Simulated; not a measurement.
# S4CdAl, r2SCAN: a self-consistent calculation at fixed positions

Program: an electronic-structure code (development build), plane waves with its own PAW datasets. The cell is a crystal's, with a point defect. It was generated, and needn't be a real material.

## Input

Lengths are in Å, energies in eV and positions fractional. Keys for the starting density, mixing and convergence are left out.

```yaml
crystal:
  lattice:
    - [-0.097452, 5.683615, 0.12277]
    - [5.5282, -0.097452, -0.05842]
    - [2.769552, 2.679225, -5.147328]
  atoms:
    - { symbol: S, position: [0.410403, 0.352639, 0.728646] }
    - { symbol: S, position: [0.609603, 0.152239, 0.279103] }
    - { symbol: S, position: [0.871543, 0.840202, 0.672762] }
    - { symbol: S, position: [0.068209, 0.622455, 0.29402] }
    - { symbol: Cd, position: [0.57206, 0.527308, 0.991876] }
    - { symbol: Al, position: [0.930329, 0.989865, 0.014976] }
kpoints:
  mp_grid: { grid: [4, 4, 4], shift: [0.5, 0.0, 0.0] }
magnetization:
  spin_polarized: true
scf:
  occupations: { method: methfessel_paxton, width: 0.0217 }
hamiltonian:
  pseudopotentials: { kind: paw }
  xc: r2scan
total_charge: -1
basis:
  ecutwfc: 500
```

## Result

- Free energy: -12425.5745 eV per cell, -2070.9291 eV per atom (its zero depends on the PAW datasets)
- Energy extrapolated to zero smearing: -12425.5744 eV per cell
- Valence electrons: 48
- k-points at the start of the run: 32
- Spin: collinear
- Total spin moment of the cell: about 2.0 μB

Electrons near each atom are the smooth valence density's integral over a sphere (radii in Å: S 1.32, Cd 1.40, Al 1.40). The spheres may overlap, only waves up to 11 Å⁻¹ are summed, and the values aren't ionic charges. The spin moments are the program's own, from other spheres that don't overlap.

| Atom | Electrons | Spin moment, μB |
|---|---|---|
| S 1 | 5.09 | 0.52 |
| S 2 | 5.41 | 0.18 |
| S 3 | 5.55 | 0.20 |
| S 4 | 5.11 | 0.45 |
| Cd 5 | 19.37 | 0.04 |
| Al 6 | 1.76 | -0.02 |

Long-wave Fourier components of the smooth valence density, as its integral over the cell times exp(-iG·r), in electrons:

| h k l | d, Å | Re | Im |
|---|---|---|---|
| 0 0 1 | 5.175 | 13.8 | 0.43 |
| 1 0 0 | 5.070 | -14.0 | 9.90 |
| 0 1 1 | 4.915 | -16.1 | 0.50 |
| 1 0 1 | 4.890 | -15.0 | 4.31 |
| 0 1 0 | 4.834 | -16.0 | 2.58 |
| 1 -1 0 | 4.029 | 15.9 | -8.43 |
| 1 1 1 | 3.894 | 14.5 | -11.3 |
| 1 -1 -1 | 3.251 | 13.6 | -14.6 |
| 1 1 0 | 3.135 | 10.3 | 3.05 |
| 1 -1 1 | 3.112 | 13.2 | 7.89 |
| 1 1 2 | 3.088 | 13.8 | -15.7 |
| 1 0 -1 | 3.006 | -12.6 | 6.88 |
| 0 1 2 | 2.953 | -11.1 | 0.79 |
| 0 1 -1 | 2.901 | -12.3 | 2.19 |

This state isn't known to be the ground state.
